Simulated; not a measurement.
# SbEr, PBE: a self-consistent calculation at fixed positions

Program: an electronic-structure code (development build), plane waves with its own PAW datasets. The cell is a known structure type with other elements put in, at an estimated volume. It was generated, and needn't be a real material.

## Input

Lengths are in Å, energies in eV and positions fractional. Keys for the starting density, mixing and convergence are left out.

```yaml
crystal:
  lattice:
    - [3.713622, 0.0, 0.0]
    - [0.0, 3.713622, 0.0]
    - [0.0, 0.0, 3.713622]
  atoms:
    - { symbol: Sb, position: [0.5, 0.5, 0.5] }
    - { symbol: Er, position: [0.0, 0.0, 0.0] }
kpoints:
  mp_grid: { grid: [5, 5, 5], shift: [0.0, 0.0, 0.0] }
magnetization:
  spin_polarized: false
scf:
  occupations: { method: cold, width: 0.0465 }
  lower_state_search: "off"
hamiltonian:
  pseudopotentials: { kind: paw }
  xc: pbe
basis:
  ecutwfc: 420
```

## Result

- Free energy: -18571.9444 eV per cell, -9285.9722 eV per atom (its zero depends on the PAW datasets)
- Energy extrapolated to zero smearing: -18571.9545 eV per cell
- Valence electrons: 37
- k-points at the start of the run: 10
- Spin: not polarised

Electrons near each atom are the smooth valence density's integral over a sphere (radii in Å: Sb 1.40, Er 1.40). The spheres may overlap, only waves up to 11 Å⁻¹ are summed, and the values aren't ionic charges.

| Atom | Electrons |
|---|---|
| Sb 1 | 13.25 |
| Er 2 | 20.06 |

Long-wave Fourier components of the smooth valence density, as the integral over the cell of the density times exp(-iG·r), in electrons:

| h k l | d, Å | Re | Im |
|---|---|---|---|
| 0 0 1 | 3.714 | 5.96 | 0.00 |
| 0 1 0 | 3.714 | 5.96 | 0.00 |
| 1 0 0 | 3.714 | 5.96 | 0.00 |
| 0 1 1 | 2.626 | 21.2 | 0.00 |
| 0 1 -1 | 2.626 | 21.2 | 0.00 |
| 1 0 1 | 2.626 | 21.2 | 0.00 |
| 1 0 -1 | 2.626 | 21.2 | 0.00 |
| 1 1 0 | 2.626 | 21.2 | 0.00 |
| 1 -1 0 | 2.626 | 21.2 | 0.00 |
| 1 1 1 | 2.144 | 4.89 | 0.00 |
| 1 1 -1 | 2.144 | 4.89 | 0.00 |
| 1 -1 1 | 2.144 | 4.89 | 0.00 |
| 1 -1 -1 | 2.144 | 4.89 | 0.00 |
| 0 0 2 | 1.857 | 14.7 | 0.00 |

This state isn't known to be the ground state. Spin polarisation was switched off, and a magnetic state may lie much lower.
